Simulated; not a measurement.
# Zn2Ca4N4, revPBE: a self-consistent calculation at fixed positions

Program: an electronic-structure code (development build), plane waves with its own PAW datasets. The cell is strained, with displaced atoms. It was generated, and needn't be a real material.

## Input

Lengths are in Å, energies in eV and positions fractional. Keys for the starting density, mixing and convergence are left out.

```yaml
crystal:
  lattice:
    - [-0.057069, 7.283377, -0.004622]
    - [3.706797, -0.028534, -0.025285]
    - [1.883789, 1.810659, -6.529581]
  atoms:
    - { symbol: Zn, position: [0.996032, 0.025962, 0.98439] }
    - { symbol: Zn, position: [0.493863, 0.981794, 0.00702] }
    - { symbol: Ca, position: [0.168696, 0.342764, 0.328383] }
    - { symbol: Ca, position: [0.660652, 0.349514, 0.324711] }
    - { symbol: Ca, position: [0.329073, 0.658247, 0.666553] }
    - { symbol: Ca, position: [0.821299, 0.690543, 0.673593] }
    - { symbol: "N", position: [0.063248, 0.166393, 0.704168] }
    - { symbol: "N", position: [0.560433, 0.183676, 0.700865] }
    - { symbol: "N", position: [0.428387, 0.863461, 0.294936] }
    - { symbol: "N", position: [0.917977, 0.848159, 0.302654] }
kpoints:
  mp_grid: { grid: [3, 5, 3], shift: [0.0, 0.0, 0.5] }
magnetization:
  spin_polarized: false
scf:
  occupations: { method: fermi_dirac }
  lower_state_search: "off"
hamiltonian:
  pseudopotentials: { kind: paw }
  xc: revpbe
basis:
  ecutwfc: 420
```

## Result

- Free energy: -15472.2340 eV per cell, -1547.2234 eV per atom (its zero depends on the PAW datasets)
- Energy extrapolated to zero smearing: -15472.2308 eV per cell
- Valence electrons: 84
- k-points at the start of the run: 23
- Spin: not polarised

Electrons near each atom are the smooth valence density's integral over a sphere (radii in Å: Zn 1.40, Ca 1.40, N 1.02). The spheres may overlap, only waves up to 11 Å⁻¹ are summed, and the values aren't ionic charges.

| Atom | Electrons |
|---|---|
| Zn 1 | 11.64 |
| Zn 2 | 11.62 |
| Ca 3 | 8.48 |
| Ca 4 | 8.50 |
| Ca 5 | 8.52 |
| Ca 6 | 8.50 |
| N 7 | 4.78 |
| N 8 | 4.70 |
| N 9 | 4.76 |
| N 10 | 4.66 |

Long-wave Fourier components of the smooth valence density, as the integral over the cell of the density times exp(-iG·r), in electrons:

| h k l | d, Å | Re | Im |
|---|---|---|---|
| 1 0 0 | 7.011 | -0.91 | 0.04 |
| 0 0 1 | 6.515 | -0.18 | 0.43 |
| 1 0 1 | 5.585 | 0.17 | 1.87 |
| 1 0 -1 | 4.236 | 0.37 | -1.60 |
| 0 1 1 | 3.578 | 15.5 | -0.22 |
| 0 1 0 | 3.552 | 13.6 | -0.48 |
| 2 0 1 | 3.508 | 14.1 | 1.46 |
| 2 0 0 | 3.506 | 14.8 | 1.25 |
| 1 0 2 | 3.317 | 0.11 | 2.34 |
| 1 -1 0 | 3.292 | 1.86 | 2.51 |
| 1 1 1 | 3.262 | -0.76 | -1.36 |
| 0 0 2 | 3.258 | -8.92 | 0.76 |
| 1 -1 -1 | 3.117 | -0.25 | -0.44 |
| 1 1 0 | 3.058 | -0.22 | -1.42 |

This state isn't known to be the ground state.
